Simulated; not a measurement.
# Re4Co4B4, PBE: a self-consistent calculation at fixed positions

Program: an electronic-structure code (development build), plane waves with its own PAW datasets. The cell matches entry 1511055 of the Crystallography Open Database, at 1.012 times its volume per atom.

## Input

Lengths are in Å, energies in eV and positions fractional. Keys for the starting density, mixing and convergence are left out.

```yaml
crystal:
  lattice:
    - [5.67139, 0.0, 0.0]
    - [0.0, 3.234339, 0.0]
    - [0.0, 0.0, 6.581142]
  atoms:
    - { symbol: Re, position: [0.021, 0.25, 0.18] }
    - { symbol: Re, position: [0.479, 0.75, 0.68] }
    - { symbol: Re, position: [0.521, 0.25, 0.32] }
    - { symbol: Re, position: [0.979, 0.75, 0.82] }
    - { symbol: Co, position: [0.142, 0.25, 0.561] }
    - { symbol: Co, position: [0.358, 0.75, 0.061] }
    - { symbol: Co, position: [0.642, 0.25, 0.939] }
    - { symbol: Co, position: [0.858, 0.75, 0.439] }
    - { symbol: B, position: [0.765, 0.25, 0.623] }
    - { symbol: B, position: [0.735, 0.75, 0.123] }
    - { symbol: B, position: [0.265, 0.25, 0.877] }
    - { symbol: B, position: [0.235, 0.75, 0.377] }
kpoints:
  mp_grid: { grid: [3, 6, 3], shift: [0.5, 0.0, 0.0] }
magnetization:
  spin_polarized: false
scf:
  occupations: { method: cold, width: 0.1282 }
  lower_state_search: "off"
hamiltonian:
  pseudopotentials: { kind: paw }
  xc: pbe
basis:
  ecutwfc: 420
```

## Result

- Free energy: -64603.6437 eV per cell, -5383.6370 eV per atom (its zero depends on the PAW datasets)
- Energy extrapolated to zero smearing: -64603.6388 eV per cell
- Valence electrons: 140
- k-points at the start of the run: 16
- Spin: not polarised

Electrons near each atom are the smooth valence density's integral over a sphere (radii in Å: Re 1.40, Co 1.39, B 1.15). The spheres may overlap, only waves up to 11 Å⁻¹ are summed, and the values aren't ionic charges.

| Atom | Electrons |
|---|---|
| Re 1 | 13.94 |
| Re 2 | 13.94 |
| Re 3 | 13.94 |
| Re 4 | 13.94 |
| Co 5 | 17.74 |
| Co 6 | 17.74 |
| Co 7 | 17.74 |
| Co 8 | 17.74 |
| B 9 | 3.18 |
| B 10 | 3.18 |
| B 11 | 3.18 |
| B 12 | 3.18 |

Long-wave Fourier components of the smooth valence density, as its integral over the cell times exp(-iG·r), in electrons:

| h k l | d, Å | Re | Im |
|---|---|---|---|
| 1 0 1 | 4.296 | -15.9 | 0.00 |
| 1 0 -1 | 4.296 | -15.9 | 0.00 |
| 0 0 2 | 3.291 | 15.4 | 0.00 |
| 0 1 1 | 2.903 | -6.40 | 0.00 |
| 0 1 -1 | 2.903 | 6.40 | 0.00 |
| 1 0 2 | 2.846 | -24.6 | 0.00 |
| 1 0 -2 | 2.846 | 24.6 | 0.00 |
| 2 0 0 | 2.836 | 14.4 | 0.00 |
| 2 0 1 | 2.604 | 10.0 | 0.00 |
| 2 0 -1 | 2.604 | -10.0 | 0.00 |
| 1 1 1 | 2.584 | 28.9 | 0.00 |
| 1 1 -1 | 2.584 | 28.9 | 0.00 |
| 1 -1 1 | 2.584 | -28.9 | 0.00 |
| 1 -1 -1 | 2.584 | -28.9 | 0.00 |

This state isn't known to be the ground state.
